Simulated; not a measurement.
# Ni16Ti8Ga8, a composed functional: a self-consistent calculation at fixed positions

Program: an electronic-structure code (development build), plane waves with its own PAW datasets. The cell is strained, with displaced atoms. It was generated, and needn't be a real material.

## Input

Lengths are in Å, energies in eV and positions fractional. Keys for the starting density, mixing and convergence are left out.

```yaml
crystal:
  lattice:
    - [-0.01302, 5.871851, 5.847057]
    - [5.784818, 0.019247, 5.81479]
    - [5.779722, 5.834488, 0.024343]
  atoms:
    - { symbol: Ni, position: [0.129999, 0.139596, 0.117551] }
    - { symbol: Ni, position: [0.138102, 0.118581, 0.621288] }
    - { symbol: Ni, position: [0.120817, 0.628251, 0.127324] }
    - { symbol: Ni, position: [0.118916, 0.635883, 0.627949] }
    - { symbol: Ni, position: [0.61733, 0.127782, 0.130243] }
    - { symbol: Ni, position: [0.629487, 0.121435, 0.622707] }
    - { symbol: Ni, position: [0.622203, 0.630696, 0.120376] }
    - { symbol: Ni, position: [0.615694, 0.635261, 0.624358] }
    - { symbol: Ni, position: [0.372978, 0.366398, 0.37684] }
    - { symbol: Ni, position: [0.37209, 0.359869, 0.880956] }
    - { symbol: Ni, position: [0.377513, 0.873835, 0.370368] }
    - { symbol: Ni, position: [0.367129, 0.888383, 0.87421] }
    - { symbol: Ni, position: [0.882496, 0.38347, 0.358356] }
    - { symbol: Ni, position: [0.87498, 0.385798, 0.862638] }
    - { symbol: Ni, position: [0.87738, 0.884766, 0.36816] }
    - { symbol: Ni, position: [0.873131, 0.867701, 0.888001] }
    - { symbol: Ti, position: [0.261262, 0.246231, 0.24676] }
    - { symbol: Ti, position: [0.243978, 0.242833, 0.753179] }
    - { symbol: Ti, position: [0.241509, 0.761246, 0.245011] }
    - { symbol: Ti, position: [0.253015, 0.73999, 0.753476] }
    - { symbol: Ti, position: [0.752237, 0.244507, 0.254811] }
    - { symbol: Ti, position: [0.75244, 0.246249, 0.758109] }
    - { symbol: Ti, position: [0.755413, 0.746498, 0.249064] }
    - { symbol: Ti, position: [0.754936, 0.739818, 0.75779] }
    - { symbol: Ga, position: [0.010516, 0.993725, 0.000286] }
    - { symbol: Ga, position: [0.991772, 0.006256, 0.498611] }
    - { symbol: Ga, position: [0.999686, 0.499733, 0.005666] }
    - { symbol: Ga, position: [0.003766, 0.50047, 0.494556] }
    - { symbol: Ga, position: [0.488882, 0.002038, 0.009397] }
    - { symbol: Ga, position: [0.498742, 0.997108, 0.503072] }
    - { symbol: Ga, position: [0.497256, 0.495001, 0.001508] }
    - { symbol: Ga, position: [0.502261, 0.49502, 0.510511] }
kpoints:
  mp_grid: { grid: [3, 3, 3], shift: [0.5, 0.0, 0.5] }
magnetization:
  spin_polarized: false
scf:
  occupations: { method: fermi_dirac }
  lower_state_search: "off"
hamiltonian:
  pseudopotentials: { kind: paw }
  xc: { exchange: { b88: 0.23, rpbe: 0.77 }, correlation: pbe }
basis:
  ecutwfc: 420
```

## Result

- Free energy: -143893.7706 eV per cell, -4496.6803 eV per atom (its zero depends on the PAW datasets)
- Energy extrapolated to zero smearing: -143893.3552 eV per cell
- Valence electrons: 488
- k-points at the start of the run: 14
- Spin: not polarised

Electrons near each atom are the smooth valence density's integral over a sphere (radii in Å: Ni 1.38, Ti 1.40, Ga 1.40). The spheres may overlap, only waves up to 11 Å⁻¹ are summed, and the values aren't ionic charges.

| Atom | Electrons |
|---|---|
| Ni 1 | 18.04 |
| Ni 2 | 17.95 |
| Ni 3 | 17.99 |
| Ni 4 | 17.91 |
| Ni 5 | 17.97 |
| Ni 6 | 17.91 |
| Ni 7 | 17.90 |
| Ni 8 | 17.94 |
| Ni 9 | 17.92 |
| Ni 10 | 18.01 |
| Ni 11 | 17.92 |
| Ni 12 | 17.99 |
| Ni 13 | 17.97 |
| Ni 14 | 17.96 |
| Ni 15 | 17.96 |
| Ni 16 | 17.94 |
| Ti 17 | 11.27 |
| Ti 18 | 11.23 |
| Ti 19 | 11.16 |
| Ti 20 | 11.18 |
| Ti 21 | 11.16 |
| Ti 22 | 11.08 |
| Ti 23 | 11.21 |
| Ti 24 | 11.19 |
| Ga 25 | 12.50 |
| Ga 26 | 12.46 |
| Ga 27 | 12.56 |
| Ga 28 | 12.45 |
| Ga 29 | 12.54 |
| Ga 30 | 12.51 |
| Ga 31 | 12.45 |
| Ga 32 | 12.40 |

Long-wave Fourier components of the smooth valence density, as the integral over the cell of the density times exp(-iG·r), in electrons:

| h k l | d, Å | Re | Im |
|---|---|---|---|
| 1 0 0 | 6.748 | 0.63 | -4.46 |
| 1 1 1 | 6.728 | -0.60 | 1.08 |
| 0 1 0 | 6.699 | 3.69 | -0.41 |
| 0 0 1 | 6.691 | 4.26 | -3.11 |
| 1 0 1 | 5.843 | 2.56 | -3.16 |
| 1 1 0 | 5.819 | -9.31 | -0.07 |
| 0 1 1 | 5.789 | -3.27 | -1.13 |
| 2 1 1 | 4.143 | 0.01 | -4.94 |
| 1 -1 0 | 4.119 | -0.05 | -8.53 |
| 1 0 -1 | 4.106 | 0.21 | -0.51 |
| 1 1 2 | 4.106 | -0.07 | 2.46 |
| 0 1 -1 | 4.103 | -0.24 | 1.06 |
| 1 2 1 | 4.101 | -0.06 | -4.44 |
| 2 0 1 | 3.532 | -0.14 | -3.42 |

This state isn't known to be the ground state. Spin polarisation was switched off, and a magnetic state may lie much lower.
